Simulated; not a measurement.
# Zr2Al4C5, PBE: a self-consistent calculation at fixed positions

Program: an electronic-structure code (development build), plane waves with its own PAW datasets. The cell is disordered. It was generated, and needn't be a real material.

## Input

Lengths are in Å, energies in eV and positions fractional. Keys for the starting density, mixing and convergence are left out.

```yaml
crystal:
  lattice:
    - [5.559089, -0.056831, -0.034112]
    - [0.302231, 5.059906, 0.275284]
    - [-0.766664, -0.084617, 4.929861]
  atoms:
    - { symbol: Zr, position: [0.116708, 0.565306, 0.564858] }
    - { symbol: Al, position: [0.892837, 0.137216, 0.339241] }
    - { symbol: Al, position: [0.601817, 0.882449, 0.515988] }
    - { symbol: C, position: [0.85347, 0.231953, 0.79208] }
    - { symbol: C, position: [0.238608, 0.953975, 0.330173] }
    - { symbol: Al, position: [0.326204, 0.648693, 0.084238] }
    - { symbol: Zr, position: [0.799544, 0.656268, 0.008033] }
    - { symbol: C, position: [0.331411, 0.223798, 0.885155] }
    - { symbol: C, position: [0.194703, 0.287311, 0.188916] }
    - { symbol: Al, position: [0.580032, 0.412159, 0.489931] }
    - { symbol: C, position: [0.082964, 0.956045, 0.842571] }
kpoints:
  mp_grid: { grid: [4, 4, 4], shift: [0.5, 0.0, 0.5] }
magnetization:
  spin_polarized: false
scf:
  occupations: { method: fermi_dirac }
  lower_state_search: "off"
hamiltonian:
  pseudopotentials: { kind: paw }
  xc: pbe
total_charge: 2
basis:
  ecutwfc: 420
```

## Result

- Free energy: -11782.1268 eV per cell, -1071.1024 eV per atom (its zero depends on the PAW datasets)
- Energy extrapolated to zero smearing: -11782.0486 eV per cell
- Valence electrons: 54
- k-points at the start of the run: 32
- Spin: not polarised

Electrons near each atom are the smooth valence density's integral over a sphere (radii in Å: Zr 1.40, Al 1.40, C 1.06). The spheres may overlap, only waves up to 11 Å⁻¹ are summed, and the values aren't ionic charges.

| Atom | Electrons |
|---|---|
| Zr 1 | 10.10 |
| Al 2 | 2.48 |
| Al 3 | 2.35 |
| C 4 | 3.48 |
| C 5 | 3.63 |
| Al 6 | 2.59 |
| Zr 7 | 9.97 |
| C 8 | 3.30 |
| C 9 | 3.64 |
| Al 10 | 2.40 |
| C 11 | 3.44 |

Long-wave Fourier components of the smooth valence density, as its integral over the cell times exp(-iG·r), in electrons:

| h k l | d, Å | Re | Im |
|---|---|---|---|
| 1 0 0 | 5.480 | 11.9 | -4.29 |
| 0 1 0 | 5.067 | -7.02 | 3.69 |
| 0 0 1 | 4.923 | 2.61 | 3.03 |
| 1 0 -1 | 3.996 | 0.96 | 4.46 |
| 1 1 0 | 3.825 | -7.43 | 0.50 |
| 1 -1 0 | 3.624 | 1.12 | -4.43 |
| 0 1 1 | 3.596 | 2.52 | -1.01 |
| 0 1 -1 | 3.469 | 0.77 | 1.77 |
| 1 0 1 | 3.400 | -2.78 | 10.4 |
| 1 1 -1 | 3.154 | -1.09 | -7.98 |
| 1 -1 -1 | 3.122 | 11.8 | -3.70 |
| 1 1 1 | 2.903 | -7.41 | -2.94 |
| 1 -1 1 | 2.750 | 9.53 | -8.15 |
| 2 0 0 | 2.740 | -7.82 | -1.85 |

This state isn't known to be the ground state.
